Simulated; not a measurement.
# F2Be, revPBE: a self-consistent calculation at fixed positions

Program: an electronic-structure code (development build), plane waves with its own PAW datasets. The cell is a known structure type with other elements put in, at an estimated volume. It was generated, and needn't be a real material.

## Input

Lengths are in Å, energies in eV and positions fractional. Keys for the starting density, mixing and convergence are left out.

```yaml
crystal:
  lattice:
    - [0.0, 2.031888, 2.031888]
    - [2.031888, 0.0, 2.031888]
    - [2.031888, 2.031888, 0.0]
  atoms:
    - { symbol: F, position: [0.25, 0.25, 0.25] }
    - { symbol: F, position: [0.75, 0.75, 0.75] }
    - { symbol: Be, position: [0.0, 0.0, 0.0] }
kpoints:
  mp_grid: { grid: [8, 8, 8], shift: [0.0, 0.0, 0.0] }
magnetization:
  spin_polarized: false
scf:
  occupations: { method: methfessel_paxton, width: 0.0455 }
  lower_state_search: "off"
hamiltonian:
  pseudopotentials: { kind: paw }
  xc: revpbe
basis:
  ecutwfc: 420
```

## Result

- Free energy: -1712.4756 eV per cell, -570.8252 eV per atom (its zero depends on the PAW datasets)
- Energy extrapolated to zero smearing: -1712.4756 eV per cell
- Valence electrons: 16
- k-points at the start of the run: 29
- Spin: not polarised

Electrons near each atom are the smooth valence density's integral over a sphere (radii in Å: F 0.96, Be 1.31). The spheres may overlap, only waves up to 11 Å⁻¹ are summed, and the values aren't ionic charges.

| Atom | Electrons |
|---|---|
| F 1 | 7.00 |
| F 2 | 7.00 |
| Be 3 | 4.56 |

Long-wave Fourier components of the smooth valence density, as its integral over the cell times exp(-iG·r), in electrons:

| h k l | d, Å | Re | Im |
|---|---|---|---|
| 0 0 1 | 2.346 | 0.21 | 0.00 |
| 0 1 0 | 2.346 | 0.21 | 0.00 |
| 1 0 0 | 2.346 | 0.21 | 0.00 |
| 1 1 1 | 2.346 | 0.21 | 0.00 |
| 0 1 1 | 2.032 | -8.22 | 0.00 |
| 1 0 1 | 2.032 | -8.22 | 0.00 |
| 1 1 0 | 2.032 | -8.22 | 0.00 |
| 0 1 -1 | 1.437 | 4.99 | 0.00 |
| 1 0 -1 | 1.437 | 4.99 | 0.00 |
| 1 1 2 | 1.437 | 4.99 | 0.00 |
| 1 2 1 | 1.437 | 4.99 | 0.00 |
| 1 -1 0 | 1.437 | 4.99 | 0.00 |
| 2 1 1 | 1.437 | 4.99 | 0.00 |
| 0 1 2 | 1.225 | -0.08 | 0.00 |

This state isn't known to be the ground state.
